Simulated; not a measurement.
# H8Li2B2, r2SCAN: a self-consistent calculation at fixed positions

Program: an electronic-structure code (development build), plane waves with its own PAW datasets. The cell is a slab in vacuum. It was generated, and needn't be a real material.

## Input

Lengths are in Å, energies in eV and positions fractional. Keys for the starting density, mixing and convergence are left out.

```yaml
crystal:
  lattice:
    - [3.78727, 0.0, 0.0]
    - [0.448191, 6.167382, 0.0]
    - [0.0, 0.0, 11.756817]
  atoms:
    - { symbol: H, position: [0.776537, 0.747837, 0.024187] }
    - { symbol: H, position: [0.209338, 0.269454, 0.201248] }
    - { symbol: Li, position: [0.023327, 0.022382, 0.27682] }
    - { symbol: Li, position: [0.016355, 0.515736, 0.280317] }
    - { symbol: B, position: [0.512212, 0.774487, 0.28173] }
    - { symbol: B, position: [0.02622, 0.250803, 0.117563] }
    - { symbol: H, position: [0.484723, 0.932058, 0.224245] }
    - { symbol: H, position: [0.826242, 0.109804, 0.110888] }
    - { symbol: H, position: [0.496942, 0.613704, 0.222172] }
    - { symbol: H, position: [0.828576, 0.410996, 0.117687] }
    - { symbol: H, position: [0.23856, 0.74314, 0.048133] }
    - { symbol: H, position: [0.24778, 0.233963, 0.040394] }
kpoints:
  mp_grid: { grid: [5, 3, 1], shift: [0.0, 0.0, 0.0] }
magnetization:
  spin_polarized: false
scf:
  occupations: { method: fermi_dirac }
  lower_state_search: "off"
hamiltonian:
  pseudopotentials: { kind: paw }
  xc: r2scan
basis:
  ecutwfc: 500
```

## Result

- Free energy: -845.6284 eV per cell, -70.4690 eV per atom (its zero depends on the PAW datasets)
- Energy extrapolated to zero smearing: -845.6173 eV per cell
- Valence electrons: 20
- k-points at the start of the run: 8
- Spin: not polarised

Electrons near each atom are the smooth valence density's integral over a sphere (radii in Å: H 0.66, Li 1.40, B 1.15). The spheres may overlap, only waves up to 11 Å⁻¹ are summed, and the values aren't ionic charges.

| Atom | Electrons |
|---|---|
| H 1 | 0.40 |
| H 2 | 0.80 |
| Li 3 | 2.69 |
| Li 4 | 2.60 |
| B 5 | 2.87 |
| B 6 | 3.62 |
| H 7 | 0.80 |
| H 8 | 0.79 |
| H 9 | 0.77 |
| H 10 | 0.80 |
| H 11 | 0.41 |
| H 12 | 0.75 |

Long-wave Fourier components of the smooth valence density, as its integral over the cell times exp(-iG·r), in electrons:

| h k l | d, Å | Re | Im |
|---|---|---|---|
| 0 0 1 | 11.757 | 5.68 | -15.0 |
| 0 1 0 | 6.167 | 0.39 | -0.30 |
| 0 0 2 | 5.878 | -6.39 | -4.12 |
| 0 1 1 | 5.462 | 0.09 | -3.02 |
| 0 1 -1 | 5.462 | -0.24 | -2.33 |
| 0 1 2 | 4.255 | -4.31 | -1.44 |
| 0 1 -2 | 4.255 | 3.75 | -1.76 |
| 0 0 3 | 3.919 | 1.22 | 2.66 |
| 1 0 0 | 3.777 | 3.79 | -0.95 |
| 1 0 1 | 3.596 | 0.92 | -2.85 |
| 1 0 -1 | 3.596 | 2.37 | 2.49 |
| 1 1 0 | 3.330 | -1.53 | -4.60 |
| 0 1 3 | 3.308 | -2.87 | 3.37 |
| 0 1 -3 | 3.308 | 3.25 | 2.78 |

This state isn't known to be the ground state.
